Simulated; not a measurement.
# Pt5Sr3H2Ge2Ga2, r2SCAN: a self-consistent calculation at fixed positions

Program: an electronic-structure code (development build), plane waves with its own PAW datasets. The cell is a stack of two films. It was generated, and needn't be a real material.

## Input

Lengths are in Å, energies in eV and positions fractional. Keys for the starting density, mixing and convergence are left out.

```yaml
crystal:
  lattice:
    - [4.402078, 0.034634, 0.047254]
    - [0.041814, 5.010212, 0.003779]
    - [0.137434, 0.009103, 12.764621]
  atoms:
    - { symbol: Pt, position: [0.228365, 0.657176, 0.339078] }
    - { symbol: Pt, position: [0.298246, 0.815712, 0.12113] }
    - { symbol: Pt, position: [0.274214, 0.367781, 0.130663] }
    - { symbol: Pt, position: [0.792566, 0.604189, 0.20975] }
    - { symbol: Pt, position: [0.813475, 0.118276, 0.052249] }
    - { symbol: Sr, position: [0.782995, 0.087874, 0.308956] }
    - { symbol: Sr, position: [0.71614, 0.964248, 0.6681] }
    - { symbol: Sr, position: [0.200579, 0.980394, 0.931267] }
    - { symbol: H, position: [0.197017, 0.877441, 0.567746] }
    - { symbol: H, position: [0.670099, 0.910643, 0.853039] }
    - { symbol: Ge, position: [0.675997, 0.428467, 0.479905] }
    - { symbol: Ge, position: [0.081065, 0.426273, 0.754154] }
    - { symbol: Ga, position: [0.197563, 0.563338, 0.575365] }
    - { symbol: Ga, position: [0.675568, 0.528981, 0.837646] }
kpoints:
  mp_grid: { grid: [4, 4, 2], shift: [0.0, 0.0, 0.0] }
magnetization:
  spin_polarized: false
scf:
  occupations: { method: cold, width: 0.0423 }
  lower_state_search: "off"
hamiltonian:
  pseudopotentials: { kind: paw }
  xc: r2scan
basis:
  ecutwfc: 500
```

## Result

- Free energy: -89566.7989 eV per cell, -6397.6285 eV per atom (its zero depends on the PAW datasets)
- Energy extrapolated to zero smearing: -89566.7994 eV per cell
- Valence electrons: 176
- k-points at the start of the run: 20
- Spin: not polarised

Electrons near each atom are the smooth valence density's integral over a sphere (radii in Å: Pt 1.40, Sr 1.40, H 0.66, Ge 1.40, Ga 1.40). The spheres may overlap, only waves up to 11 Å⁻¹ are summed, and the values aren't ionic charges.

| Atom | Electrons |
|---|---|
| Pt 1 | 16.91 |
| Pt 2 | 17.38 |
| Pt 3 | 17.30 |
| Pt 4 | 17.15 |
| Pt 5 | 17.10 |
| Sr 6 | 8.20 |
| Sr 7 | 8.07 |
| Sr 8 | 8.47 |
| H 9 | 0.70 |
| H 10 | 0.66 |
| Ge 11 | 12.87 |
| Ge 12 | 13.28 |
| Ga 13 | 12.27 |
| Ga 14 | 12.17 |

Long-wave Fourier components of the smooth valence density, as its integral over the cell times exp(-iG·r), in electrons:

| h k l | d, Å | Re | Im |
|---|---|---|---|
| 0 0 1 | 12.762 | 18.6 | -29.2 |
| 0 0 2 | 6.381 | -11.9 | -25.3 |
| 0 1 0 | 5.010 | -34.3 | 9.58 |
| 0 1 1 | 4.665 | 35.7 | -9.32 |
| 0 1 -1 | 4.661 | 11.0 | -6.60 |
| 1 0 0 | 4.401 | 10.3 | -4.12 |
| 0 0 3 | 4.254 | -18.5 | -16.4 |
| 1 0 1 | 4.188 | -5.61 | 1.67 |
| 1 0 -1 | 4.133 | 9.21 | -5.99 |
| 0 1 2 | 3.943 | 14.3 | -18.5 |
| 0 1 -2 | 3.938 | 21.1 | -8.72 |
| 1 0 2 | 3.660 | -23.0 | -4.10 |
| 1 0 -2 | 3.587 | 5.22 | 0.47 |
| 1 1 0 | 3.333 | 16.7 | 5.37 |

This state isn't known to be the ground state.
